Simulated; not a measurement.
# F8W2Au2, a composed functional: a self-consistent calculation at fixed positions

Program: an electronic-structure code (development build), plane waves with its own PAW datasets. The cell is a known structure type with other elements put in, at an estimated volume. It was generated, and needn't be a real material.

## Input

Lengths are in Å, energies in eV and positions fractional. Keys for the starting density, mixing and convergence are left out.

```yaml
crystal:
  lattice:
    - [0.0, 5.541788, 0.0]
    - [5.541788, 0.0, 0.0]
    - [2.770894, 2.770894, -5.153666]
  atoms:
    - { symbol: F, position: [0.812, 0.312, 0.73] }
    - { symbol: F, position: [0.312, 0.458, 0.73] }
    - { symbol: F, position: [0.458, 0.958, 0.73] }
    - { symbol: F, position: [0.958, 0.812, 0.73] }
    - { symbol: F, position: [0.688, 0.542, 0.27] }
    - { symbol: F, position: [0.188, 0.688, 0.27] }
    - { symbol: F, position: [0.042, 0.188, 0.27] }
    - { symbol: F, position: [0.542, 0.042, 0.27] }
    - { symbol: W, position: [0.25, 0.25, 0.5] }
    - { symbol: W, position: [0.75, 0.75, 0.5] }
    - { symbol: Au, position: [0.5, 0.0, 0.0] }
    - { symbol: Au, position: [0.0, 0.5, 0.0] }
kpoints:
  mp_grid: { grid: [4, 4, 4], shift: [0.0, 0.0, 0.0] }
magnetization:
  spin_polarized: false
scf:
  occupations: { method: fermi_dirac, width: 0.0277 }
  lower_state_search: "off"
hamiltonian:
  pseudopotentials: { kind: paw }
  xc: { exchange: rpw86, correlation: lda }
basis:
  ecutwfc: 420
```

## Result

- Free energy: -54313.8014 eV per cell, -4526.1501 eV per atom (its zero depends on the PAW datasets)
- Energy extrapolated to zero smearing: -54313.7764 eV per cell
- Valence electrons: 122
- k-points at the start of the run: 13
- Spin: not polarised

Electrons near each atom are the smooth valence density's integral over a sphere (radii in Å: F 0.96, W 1.40, Au 1.40). The spheres may overlap, only waves up to 11 Å⁻¹ are summed, and the values aren't ionic charges.

| Atom | Electrons |
|---|---|
| F 1 | 6.77 |
| F 2 | 6.77 |
| F 3 | 6.77 |
| F 4 | 6.77 |
| F 5 | 6.77 |
| F 6 | 6.77 |
| F 7 | 6.77 |
| F 8 | 6.77 |
| W 9 | 11.86 |
| W 10 | 11.86 |
| Au 11 | 18.32 |
| Au 12 | 18.32 |

Long-wave Fourier components of the smooth valence density, as its integral over the cell times exp(-iG·r), in electrons:

| h k l | d, Å | Re | Im |
|---|---|---|---|
| 0 0 1 | 5.154 | 3.81 | 0.00 |
| 1 1 1 | 3.919 | -19.1 | 0.00 |
| 1 -1 0 | 3.919 | -19.1 | 0.00 |
| 1 1 0 | 3.119 | -38.2 | 0.00 |
| 1 1 2 | 3.119 | -38.2 | 0.00 |
| 1 -1 1 | 3.119 | -38.2 | 0.00 |
| 1 -1 -1 | 3.119 | -38.2 | 0.00 |
| 0 2 1 | 2.771 | 9.97 | 0.00 |
| 2 0 1 | 2.771 | 9.97 | 0.00 |
| 0 0 2 | 2.577 | -6.09 | 0.00 |
| 0 2 0 | 2.441 | 10.5 | 0.00 |
| 0 2 2 | 2.441 | 10.5 | 0.00 |
| 2 0 0 | 2.441 | 10.5 | 0.00 |
| 2 0 2 | 2.441 | 10.5 | 0.00 |

This state isn't known to be the ground state.
